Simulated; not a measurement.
# Al4Ti2, r2SCAN: a self-consistent calculation at fixed positions

Program: an electronic-structure code (development build), plane waves with its own PAW datasets. The cell is strained, with displaced atoms. It was generated, and needn't be a real material.

## Input

Lengths are in Å, energies in eV and positions fractional. Keys for the starting density, mixing and convergence are left out.

```yaml
crystal:
  lattice:
    - [0.055983, 3.806454, 0.05877]
    - [5.827636, -1.817718, -0.13675]
    - [0.071577, -0.059845, -3.87169]
  atoms:
    - { symbol: Al, position: [0.979347, 0.968056, 0.022521] }
    - { symbol: Al, position: [0.18676, 0.377057, 0.529866] }
    - { symbol: Al, position: [0.784308, 0.610124, 0.476157] }
    - { symbol: Ti, position: [0.364544, 0.689719, 0.974822] }
    - { symbol: Ti, position: [0.658123, 0.296532, 0.037425] }
    - { symbol: Al, position: [0.511312, 0.992751, 0.516095] }
kpoints:
  mp_grid: { grid: [5, 3, 5], shift: [0.5, 0.5, 0.5] }
magnetization:
  spin_polarized: false
scf:
  occupations: { method: fermi_dirac }
  lower_state_search: "off"
hamiltonian:
  pseudopotentials: { kind: paw }
  xc: r2scan
basis:
  ecutwfc: 500
```

## Result

- Free energy: -7171.5696 eV per cell, -1195.2616 eV per atom (its zero depends on the PAW datasets)
- Energy extrapolated to zero smearing: -7171.5259 eV per cell
- Valence electrons: 36
- k-points at the start of the run: 38
- Spin: not polarised

Electrons near each atom are the smooth valence density's integral over a sphere (radii in Å: Al 1.40, Ti 1.40). The spheres may overlap, only waves up to 11 Å⁻¹ are summed, and the values aren't ionic charges.

| Atom | Electrons |
|---|---|
| Al 1 | 2.51 |
| Al 2 | 2.62 |
| Al 3 | 2.69 |
| Ti 4 | 11.29 |
| Ti 5 | 11.16 |
| Al 6 | 2.50 |

Long-wave Fourier components of the smooth valence density, as its integral over the cell times exp(-iG·r), in electrons:

| h k l | d, Å | Re | Im |
|---|---|---|---|
| 0 1 0 | 5.851 | -5.88 | 0.09 |
| 0 0 1 | 3.868 | 14.9 | -0.67 |
| 1 0 0 | 3.650 | -9.63 | 1.00 |
| 1 -1 0 | 3.586 | -8.38 | 1.19 |
| 0 1 1 | 3.284 | -6.69 | 0.11 |
| 0 1 -1 | 3.172 | -1.21 | 0.03 |
| 0 2 0 | 2.925 | -10.0 | -0.69 |
| 1 1 0 | 2.765 | 12.3 | -0.34 |
| 1 -1 -1 | 2.686 | -4.53 | 0.42 |
| 1 -2 0 | 2.683 | 12.1 | -2.05 |
| 1 0 -1 | 2.680 | -9.63 | 0.38 |
| 1 0 1 | 2.630 | -5.17 | 0.55 |
| 1 -1 1 | 2.577 | -8.70 | 1.29 |
| 0 2 1 | 2.377 | -7.61 | -0.33 |

This state isn't known to be the ground state.
